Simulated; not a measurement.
# HW3Fe4O16, a composed functional +U: a self-consistent calculation at fixed positions

Program: an electronic-structure code (development build), plane waves with its own PAW datasets. The cell is a crystal's, with a point defect. It was generated, and needn't be a real material.

## Input

Lengths are in Å, energies in eV and positions fractional. Keys for the starting density, mixing and convergence are left out.

```yaml
crystal:
  lattice:
    - [9.327654, 0.138244, -0.042885]
    - [0.083237, 5.673446, -0.059438]
    - [-0.036918, -0.051859, 4.925439]
  atoms:
    - { symbol: H, position: [0.99622, 0.178857, 0.264628] }
    - { symbol: W, position: [0.508057, 0.158643, 0.241192] }
    - { symbol: W, position: [0.007771, 0.817622, 0.757735] }
    - { symbol: W, position: [0.484579, 0.832305, 0.753497] }
    - { symbol: Fe, position: [0.248519, 0.323452, 0.740044] }
    - { symbol: Fe, position: [0.757116, 0.323416, 0.758959] }
    - { symbol: Fe, position: [0.246675, 0.682263, 0.256291] }
    - { symbol: Fe, position: [0.738474, 0.656956, 0.232909] }
    - { symbol: O, position: [0.107095, 0.116541, 0.602528] }
    - { symbol: O, position: [0.610017, 0.121573, 0.590356] }
    - { symbol: O, position: [0.408762, 0.103716, 0.928291] }
    - { symbol: O, position: [0.894142, 0.136396, 0.919092] }
    - { symbol: O, position: [0.38817, 0.889632, 0.415457] }
    - { symbol: O, position: [0.890467, 0.893965, 0.448933] }
    - { symbol: O, position: [0.110473, 0.8609, 0.092612] }
    - { symbol: O, position: [0.591161, 0.899377, 0.067048] }
    - { symbol: O, position: [0.137529, 0.383157, 0.097638] }
    - { symbol: O, position: [0.622962, 0.367429, 0.078116] }
    - { symbol: O, position: [0.36712, 0.377278, 0.416731] }
    - { symbol: O, position: [0.861248, 0.385344, 0.446788] }
    - { symbol: O, position: [0.37132, 0.609302, 0.918618] }
    - { symbol: O, position: [0.865385, 0.604605, 0.923738] }
    - { symbol: O, position: [0.134675, 0.629244, 0.60512] }
    - { symbol: O, position: [0.628934, 0.630472, 0.57523] }
kpoints:
  mp_grid: { grid: [2, 3, 4], shift: [0.0, 0.5, 0.0] }
magnetization:
  spin_polarized: false
scf:
  occupations: { method: methfessel_paxton, width: 0.039 }
  lower_state_search: "off"
hamiltonian:
  pseudopotentials: { kind: paw }
  xc: { exchange: r2scan, correlation: pbesol }
  hubbard:
    projectors: all-electron-ortho-atomic
    sites: [{ species: Fe, l: d, u: 5.21, j: 0.99 }]
total_charge: 1
basis:
  ecutwfc: 500
```

## Result

- Free energy: -58309.0773 eV per cell, -2429.5449 eV per atom (its zero depends on the PAW datasets)
- Energy extrapolated to zero smearing: -58309.0773 eV per cell
- Valence electrons: 202
- k-points at the start of the run: 14
- Spin: not polarised

Electrons near each atom are the smooth valence density's integral over a sphere (radii in Å: H 0.66, W 1.40, Fe 1.40, O 0.95). The spheres may overlap, only waves up to 11 Å⁻¹ are summed, and the values aren't ionic charges.

| Atom | Electrons |
|---|---|
| H 1 | 0.27 |
| W 2 | 13.53 |
| W 3 | 13.17 |
| W 4 | 13.34 |
| Fe 5 | 15.69 |
| Fe 6 | 16.20 |
| Fe 7 | 16.03 |
| Fe 8 | 15.56 |
| O 9 | 5.53 |
| O 10 | 5.76 |
| O 11 | 6.00 |
| O 12 | 5.52 |
| O 13 | 5.84 |
| O 14 | 5.60 |
| O 15 | 5.72 |
| O 16 | 5.99 |
| O 17 | 5.38 |
| O 18 | 5.79 |
| O 19 | 5.69 |
| O 20 | 5.44 |
| O 21 | 5.74 |
| O 22 | 5.66 |
| O 23 | 5.87 |
| O 24 | 5.70 |

Eigenvalues of the Hubbard occupation matrices (for one spin):

- Fe 5 3d: 0.12 0.21 0.83 0.97 0.98
- Fe 6 3d: 0.20 0.28 0.69 0.95 0.96
- Fe 7 3d: 0.15 0.21 0.79 0.98 0.99
- Fe 8 3d: 0.11 0.16 0.91 0.98 0.99

Long-wave Fourier components of the smooth valence density, as its integral over the cell times exp(-iG·r), in electrons:

| h k l | d, Å | Re | Im |
|---|---|---|---|
| 1 0 0 | 9.324 | -13.1 | -1.54 |
| 0 1 0 | 5.671 | -9.38 | 8.13 |
| 0 0 1 | 4.924 | 2.13 | 11.9 |
| 1 1 0 | 4.909 | -2.73 | 5.70 |
| 1 -1 0 | 4.783 | -12.0 | -9.69 |
| 2 0 0 | 4.662 | -16.3 | -1.66 |
| 1 0 -1 | 4.375 | -1.80 | -9.38 |
| 1 0 1 | 4.334 | -2.13 | 14.2 |
| 0 1 -1 | 3.757 | -21.2 | -3.88 |
| 0 1 1 | 3.680 | 19.7 | 4.26 |
| 2 1 0 | 3.654 | 47.4 | 7.70 |
| 2 -1 0 | 3.551 | 42.3 | -7.46 |
| 1 1 -1 | 3.519 | -7.02 | -3.61 |
| 1 -1 1 | 3.451 | -11.3 | 0.83 |

This state isn't known to be the ground state.
